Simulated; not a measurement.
# ErZn5, a composed functional: a self-consistent calculation at fixed positions

Program: an electronic-structure code (development build), plane waves with its own PAW datasets. The cell matches entry 1524436 of the Crystallography Open Database, at 1.043 times its volume per atom.

## Input

Lengths are in Å, energies in eV and positions fractional. Keys for the starting density, mixing and convergence are left out.

```yaml
crystal:
  lattice:
    - [2.731728, 4.731487, 0.0]
    - [-2.731728, 4.731487, 0.0]
    - [0.0, 0.0, 4.243609]
  atoms:
    - { symbol: Er, position: [0.0, 0.0, 0.0] }
    - { symbol: Zn, position: [0.3333, 0.3334, 0.0] }
    - { symbol: Zn, position: [0.6666, 0.6667, 0.0] }
    - { symbol: Zn, position: [0.5, 0.5, 0.5] }
    - { symbol: Zn, position: [0.5, 0.0, 0.5] }
    - { symbol: Zn, position: [0.0, 0.5, 0.5] }
kpoints:
  mp_grid: { grid: [2, 2, 3], shift: [0, 0, 0] }
magnetization:
  spin_polarized: false
scf:
  occupations: { method: fermi_dirac, width: 0.0487 }
hamiltonian:
  pseudopotentials: { kind: paw }
  xc:
    exchange: pbe
    correlation: pbe
    exx: { coeff: 0.186, omega: 0.241 }
basis:
  ecutwfc: 420
```

## Result

The hybrid ran on the mesh above. Its free energy and density were then corrected to a 4×4×4 mesh, by adding the change that a PBE run showed between the two meshes.

- Free energy: -28680.5348 eV per cell, -4780.0891 eV per atom (its zero depends on the PAW datasets)
- Valence electrons: 82
- k-points at the start of the run: 6
- Spin: not polarised

Electrons near each atom are the smooth valence density's integral over a sphere (radii in Å: Er 1.40, Zn 1.40). The spheres may overlap, only waves up to 11 Å⁻¹ are summed, and the values aren't ionic charges.

| Atom | Electrons |
|---|---|
| Er 1 | 19.98 |
| Zn 2 | 11.38 |
| Zn 3 | 11.38 |
| Zn 4 | 11.33 |
| Zn 5 | 11.33 |
| Zn 6 | 11.33 |

Long-wave Fourier components of the smooth valence density, as its integral over the cell times exp(-iG·r), in electrons:

| h k l | d, Å | Re | Im |
|---|---|---|---|
| 0 1 0 | 4.731 | -2.30 | 0.00 |
| 1 0 0 | 4.731 | -2.30 | 0.00 |
| 1 1 0 | 4.731 | -2.30 | 0.00 |
| 0 0 1 | 4.244 | 7.49 | 0.00 |
| 0 1 1 | 3.159 | 15.1 | 0.00 |
| 0 1 -1 | 3.159 | 15.1 | 0.00 |
| 1 0 1 | 3.159 | 15.1 | 0.00 |
| 1 0 -1 | 3.159 | 15.1 | 0.00 |
| 1 1 1 | 3.159 | 15.1 | 0.00 |
| 1 1 -1 | 3.159 | 15.1 | 0.00 |
| 1 -1 0 | 2.732 | 21.7 | 0.01 |
| 1 2 0 | 2.732 | 21.7 | -0.01 |
| 2 1 0 | 2.732 | 21.7 | 0.01 |
| 0 2 0 | 2.366 | 26.8 | 0.00 |

A later search on this cell and these settings reached a state 86 meV per atom lower, so the state above isn't the ground state.
